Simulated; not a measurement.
# Si20C20, a composed functional: a self-consistent calculation at fixed positions

Program: an electronic-structure code (development build), plane waves with its own PAW datasets. The cell is a slab in vacuum. It was generated, and needn't be a real material.

## Input

Lengths are in Å, energies in eV and positions fractional. Keys for the starting density, mixing and convergence are left out.

```yaml
crystal:
  lattice:
    - [5.059885, 0.0, 0.0]
    - [-0.000847, -3.169398, 0.0]
    - [0.0, 0.0, 38.863635]
  atoms:
    - { symbol: Si, position: [0.009962, 0.002838, 0.04587] }
    - { symbol: Si, position: [0.041012, 0.522434, 0.115584] }
    - { symbol: Si, position: [0.05984, 0.018725, 0.184373] }
    - { symbol: Si, position: [0.082728, 0.544185, 0.253825] }
    - { symbol: Si, position: [0.11017, 0.069173, 0.323041] }
    - { symbol: Si, position: [0.138284, 0.591212, 0.391879] }
    - { symbol: Si, position: [0.1571, 0.086481, 0.462559] }
    - { symbol: Si, position: [0.177373, 0.61683, 0.530769] }
    - { symbol: Si, position: [0.210807, 0.13119, 0.599919] }
    - { symbol: Si, position: [0.232231, 0.643092, 0.670603] }
    - { symbol: Si, position: [0.505343, 0.497913, 0.023843] }
    - { symbol: Si, position: [0.532131, 0.021781, 0.092177] }
    - { symbol: Si, position: [0.550493, 0.536748, 0.16127] }
    - { symbol: Si, position: [0.574291, 0.04568, 0.231023] }
    - { symbol: Si, position: [0.600944, 0.553613, 0.300709] }
    - { symbol: Si, position: [0.625724, 0.077941, 0.369599] }
    - { symbol: Si, position: [0.653506, 0.590767, 0.439241] }
    - { symbol: Si, position: [0.67701, 0.115609, 0.507984] }
    - { symbol: Si, position: [0.690508, 0.624765, 0.5779] }
    - { symbol: Si, position: [0.721266, 0.135243, 0.649688] }
    - { symbol: C, position: [0.387629, 0.021604, 0.045769] }
    - { symbol: C, position: [0.41354, 0.521185, 0.114712] }
    - { symbol: C, position: [0.440058, 0.042356, 0.184761] }
    - { symbol: C, position: [0.454563, 0.55019, 0.253905] }
    - { symbol: C, position: [0.481686, 0.080727, 0.32476] }
    - { symbol: C, position: [0.513717, 0.575609, 0.392861] }
    - { symbol: C, position: [0.536457, 0.081211, 0.462447] }
    - { symbol: C, position: [0.566922, 0.622533, 0.530276] }
    - { symbol: C, position: [0.584575, 0.120693, 0.59968] }
    - { symbol: C, position: [0.603235, 0.642835, 0.669363] }
    - { symbol: C, position: [0.882519, 0.497371, 0.025054] }
    - { symbol: C, position: [0.902638, 0.018487, 0.093086] }
    - { symbol: C, position: [0.925407, 0.524893, 0.161687] }
    - { symbol: C, position: [0.952646, 0.043265, 0.230725] }
    - { symbol: C, position: [0.98297, 0.549276, 0.300002] }
    - { symbol: C, position: [0.001361, 0.075282, 0.370001] }
    - { symbol: C, position: [0.025338, 0.592505, 0.439056] }
    - { symbol: C, position: [0.048325, 0.110059, 0.507935] }
    - { symbol: C, position: [0.073171, 0.626528, 0.577582] }
    - { symbol: C, position: [0.102, 0.134191, 0.646191] }
kpoints:
  mp_grid: { grid: [4, 6, 1], shift: [0.5, 0.5, 0.0] }
magnetization:
  spin_polarized: false
scf:
  occupations: { method: fermi_dirac, width: 0.0117 }
  lower_state_search: "off"
hamiltonian:
  pseudopotentials: { kind: paw }
  xc: { exchange: b88, correlation: vwn5 }
basis:
  ecutwfc: 420
```

## Result

- Free energy: -18196.9565 eV per cell, -454.9239 eV per atom (its zero depends on the PAW datasets)
- Energy extrapolated to zero smearing: -18196.9565 eV per cell
- Valence electrons: 160
- k-points at the start of the run: 12
- Spin: not polarised

Electrons near each atom are the smooth valence density's integral over a sphere (radii in Å: Si 1.40, C 1.06). The spheres may overlap, only waves up to 11 Å⁻¹ are summed, and the values aren't ionic charges.

| Atom | Electrons |
|---|---|
| Si 1 | 4.39 |
| Si 2 | 4.38 |
| Si 3 | 4.33 |
| Si 4 | 4.42 |
| Si 5 | 4.38 |
| Si 6 | 4.33 |
| Si 7 | 4.36 |
| Si 8 | 4.26 |
| Si 9 | 4.36 |
| Si 10 | 3.80 |
| Si 11 | 3.94 |
| Si 12 | 4.37 |
| Si 13 | 4.35 |
| Si 14 | 4.34 |
| Si 15 | 4.22 |
| Si 16 | 4.42 |
| Si 17 | 4.36 |
| Si 18 | 4.49 |
| Si 19 | 4.38 |
| Si 20 | 4.28 |
| C 21 | 4.20 |
| C 22 | 4.25 |
| C 23 | 4.23 |
| C 24 | 4.23 |
| C 25 | 4.25 |
| C 26 | 4.24 |
| C 27 | 4.24 |
| C 28 | 4.21 |
| C 29 | 4.22 |
| C 30 | 4.03 |
| C 31 | 3.96 |
| C 32 | 4.23 |
| C 33 | 4.24 |
| C 34 | 4.23 |
| C 35 | 4.24 |
| C 36 | 4.24 |
| C 37 | 4.22 |
| C 38 | 4.29 |
| C 39 | 4.20 |
| C 40 | 4.14 |

Long-wave Fourier components of the smooth valence density, as its integral over the cell times exp(-iG·r), in electrons:

| h k l | d, Å | Re | Im |
|---|---|---|---|
| 0 0 1 | 38.864 | -34.4 | -49.6 |
| 0 0 2 | 19.432 | 12.2 | -32.2 |
| 0 0 3 | 12.954 | 5.59 | -1.97 |
| 0 0 4 | 9.716 | -8.98 | -7.91 |
| 0 0 5 | 7.773 | 1.09 | -14.6 |
| 0 0 6 | 6.477 | 5.40 | -3.34 |
| 0 0 7 | 5.552 | -4.99 | -2.23 |
| 1 0 0 | 5.060 | -0.85 | 1.07 |
| 1 0 1 | 5.018 | 0.35 | -0.31 |
| 1 0 -1 | 5.018 | 0.55 | 1.77 |
| 1 0 2 | 4.897 | 1.10 | 2.13 |
| 1 0 -2 | 4.897 | 0.56 | 0.69 |
| 0 0 8 | 4.858 | -1.37 | -9.28 |
| 1 0 3 | 4.713 | -0.47 | 0.76 |

This state isn't known to be the ground state.
